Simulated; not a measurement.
# Eu2Rh2In8, PBE: a self-consistent calculation at fixed positions

Program: an electronic-structure code (development build), plane waves with its own PAW datasets. The cell is a known structure type with other elements put in, then strained and with its atoms displaced. It was generated, and needn't be a real material.

## Input

Lengths are in Å, energies in eV and positions fractional. Keys for the starting density, mixing and convergence are left out.

```yaml
crystal:
  lattice:
    - [4.363648, -0.006202, 0.136517]
    - [2.19342, -8.978368, 0.127124]
    - [-0.218623, 0.050419, -7.22522]
  atoms:
    - { symbol: Eu, position: [0.36932, 0.232215, 0.760893] }
    - { symbol: Eu, position: [0.649299, 0.738467, 0.236941] }
    - { symbol: Rh, position: [0.727882, 0.557009, 0.738084] }
    - { symbol: Rh, position: [0.30677, 0.42425, 0.233741] }
    - { symbol: In, position: [0.198947, 0.629339, 0.964071] }
    - { symbol: In, position: [0.744925, 0.385162, 0.4796] }
    - { symbol: In, position: [0.799809, 0.355966, 0.03133] }
    - { symbol: In, position: [0.160919, 0.642286, 0.552797] }
    - { symbol: In, position: [0.530388, 0.868133, 0.751491] }
    - { symbol: In, position: [0.402205, 0.10975, 0.241745] }
    - { symbol: In, position: [0.97016, 0.997186, 0.985137] }
    - { symbol: In, position: [0.015998, 0.001358, 0.496795] }
kpoints:
  mp_grid: { grid: [4, 2, 3], shift: [0.5, 0.5, 0.5] }
magnetization:
  spin_polarized: false
scf:
  occupations: { method: fermi_dirac }
  lower_state_search: "off"
hamiltonian:
  pseudopotentials: { kind: paw }
  xc: pbe
basis:
  ecutwfc: 420
```

## Result

- Free energy: -75111.8983 eV per cell, -6259.3249 eV per atom (its zero depends on the PAW datasets)
- Energy extrapolated to zero smearing: -75110.9710 eV per cell
- Valence electrons: 172
- k-points at the start of the run: 12
- Spin: not polarised

Electrons near each atom are the smooth valence density's integral over a sphere (radii in Å: Eu 1.40, Rh 1.40, In 1.40). The spheres may overlap, only waves up to 11 Å⁻¹ are summed, and the values aren't ionic charges.

| Atom | Electrons |
|---|---|
| Eu 1 | 14.74 |
| Eu 2 | 14.74 |
| Rh 3 | 16.41 |
| Rh 4 | 16.30 |
| In 5 | 11.60 |
| In 6 | 11.69 |
| In 7 | 11.59 |
| In 8 | 11.58 |
| In 9 | 11.51 |
| In 10 | 11.47 |
| In 11 | 11.48 |
| In 12 | 11.45 |

Long-wave Fourier components of the smooth valence density, as its integral over the cell times exp(-iG·r), in electrons:

| h k l | d, Å | Re | Im |
|---|---|---|---|
| 0 1 0 | 8.975 | -19.6 | 0.35 |
| 0 0 1 | 7.214 | 3.58 | 3.54 |
| 0 1 -1 | 5.660 | 7.04 | -2.56 |
| 0 1 1 | 5.586 | -5.38 | -2.41 |
| 0 2 0 | 4.487 | 10.5 | -2.29 |
| 1 1 0 | 4.237 | -2.34 | -1.91 |
| 1 0 0 | 4.232 | -9.61 | 0.25 |
| 0 2 -1 | 3.833 | -13.0 | 0.67 |
| 0 2 1 | 3.788 | 5.80 | 0.86 |
| 1 1 -1 | 3.758 | -11.5 | 3.00 |
| 1 0 -1 | 3.744 | 5.81 | -3.75 |
| 0 0 2 | 3.607 | -15.1 | -6.12 |
| 1 0 1 | 3.564 | -7.28 | 1.12 |
| 1 1 1 | 3.557 | 7.70 | 4.32 |

This state isn't known to be the ground state.
